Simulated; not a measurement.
# ZnLi2Ge, PBE: a self-consistent calculation at fixed positions

Program: an electronic-structure code (development build), plane waves with its own PAW datasets. The cell is a crystal's, with a point defect. It was generated, and needn't be a real material.

## Input

Lengths are in Å, energies in eV and positions fractional. Keys for the starting density, mixing and convergence are left out.

```yaml
crystal:
  lattice:
    - [0.014197, 3.04033, 3.049803]
    - [3.044028, 0.009697, 3.054303]
    - [3.049055, 3.049857, 0.00467]
  atoms:
    - { symbol: Zn, position: [0.810747, 0.700353, 0.699258] }
    - { symbol: Li, position: [0.533172, 0.54751, 0.460397] }
    - { symbol: Ge, position: [0.9666, 0.012962, 0.000935] }
    - { symbol: Li, position: [0.22607, 0.255251, 0.268751] }
kpoints:
  mp_grid: { grid: [5, 5, 5], shift: [0.0, 0.0, 0.0] }
magnetization:
  spin_polarized: false
scf:
  occupations: { method: tetrahedron }
  lower_state_search: "off"
hamiltonian:
  pseudopotentials: { kind: paw }
  xc: pbe
basis:
  ecutwfc: 420
```

## Result

- Free energy: -8024.2373 eV per cell, -2006.0593 eV per atom (its zero depends on the PAW datasets)
- Valence electrons: 32
- k-points at the start of the run: 63
- Spin: not polarised

Electrons near each atom are the smooth valence density's integral over a sphere (radii in Å: Zn 1.40, Li 1.40, Ge 1.40). The spheres may overlap, only waves up to 11 Å⁻¹ are summed, and the values aren't ionic charges.

| Atom | Electrons |
|---|---|
| Zn 1 | 11.37 |
| Li 2 | 2.88 |
| Ge 3 | 13.05 |
| Li 4 | 2.99 |

Long-wave Fourier components of the smooth valence density, as the integral over the cell of the density times exp(-iG·r), in electrons:

| h k l | d, Å | Re | Im |
|---|---|---|---|
| 1 1 1 | 3.525 | 10.8 | -4.99 |
| 0 0 1 | 3.518 | 5.53 | 6.10 |
| 0 1 0 | 3.510 | 5.76 | 6.42 |
| 1 0 0 | 3.503 | 12.0 | 9.07 |
| 1 1 0 | 3.050 | 0.99 | 0.70 |
| 1 0 1 | 3.040 | 1.10 | 2.54 |
| 0 1 1 | 3.039 | 2.91 | -5.69 |
| 1 1 2 | 2.156 | 16.3 | 4.33 |
| 1 2 1 | 2.156 | 16.2 | 3.04 |
| 2 1 1 | 2.153 | 16.8 | 1.15 |
| 0 1 -1 | 2.153 | 17.2 | -1.30 |
| 1 0 -1 | 2.150 | 15.4 | -2.99 |
| 1 -1 0 | 2.143 | 15.5 | -1.70 |
| 2 2 1 | 1.841 | 4.61 | 7.04 |

This state isn't known to be the ground state.
